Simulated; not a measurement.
# BeMg, r2SCAN: a self-consistent calculation at fixed positions

Program: an electronic-structure code (development build), plane waves with its own PAW datasets. The cell is a known structure type with other elements put in, then strained and with its atoms displaced. It was generated, and needn't be a real material.

## Input

Lengths are in Å, energies in eV and positions fractional. Keys for the starting density, mixing and convergence are left out.

```yaml
crystal:
  lattice:
    - [3.016519, -0.014383, -0.001845]
    - [-0.014383, 3.05193, -0.013267]
    - [-0.001845, -0.013267, 3.073017]
  atoms:
    - { symbol: Be, position: [0.472446, 0.514628, 0.503621] }
    - { symbol: Mg, position: [0.011592, 0.013629, 0.992022] }
kpoints:
  mp_grid: { grid: [6, 6, 6], shift: [0.5, 0.0, 0.5] }
magnetization:
  spin_polarized: false
scf:
  occupations: { method: fermi_dirac }
  lower_state_search: "off"
hamiltonian:
  pseudopotentials: { kind: paw }
  xc: r2scan
basis:
  ecutwfc: 500
```

## Result

- Free energy: -2018.9521 eV per cell, -1009.4761 eV per atom (its zero depends on the PAW datasets)
- Energy extrapolated to zero smearing: -2018.9410 eV per cell
- Valence electrons: 12
- k-points at the start of the run: 108
- Spin: not polarised

Electrons near each atom are the smooth valence density's integral over a sphere (radii in Å: Be 1.31, Mg 1.40). The spheres may overlap, only waves up to 11 Å⁻¹ are summed, and the values aren't ionic charges.

| Atom | Electrons |
|---|---|
| Be 1 | 1.69 |
| Mg 2 | 9.14 |

Long-wave Fourier components of the smooth valence density, as its integral over the cell times exp(-iG·r), in electrons:

| h k l | d, Å | Re | Im |
|---|---|---|---|
| 0 0 1 | 3.073 | 6.58 | 0.38 |
| 0 1 0 | 3.052 | 6.56 | -0.56 |
| 1 0 0 | 3.016 | 6.56 | -0.63 |
| 0 1 -1 | 2.175 | 6.02 | -0.82 |
| 0 1 1 | 2.156 | 6.03 | -0.22 |
| 1 -1 0 | 2.156 | 6.04 | 0.09 |
| 1 0 -1 | 2.154 | 5.99 | -0.72 |
| 1 0 1 | 2.151 | 6.03 | -0.13 |
| 1 1 0 | 2.135 | 5.93 | -0.93 |
| 1 -1 1 | 1.769 | 5.37 | 0.35 |
| 1 -1 -1 | 1.760 | 5.36 | -0.18 |
| 1 1 -1 | 1.759 | 5.25 | -1.09 |
| 1 1 1 | 1.748 | 5.31 | -0.57 |
| 0 0 2 | 1.536 | 4.65 | 0.47 |

This state isn't known to be the ground state.
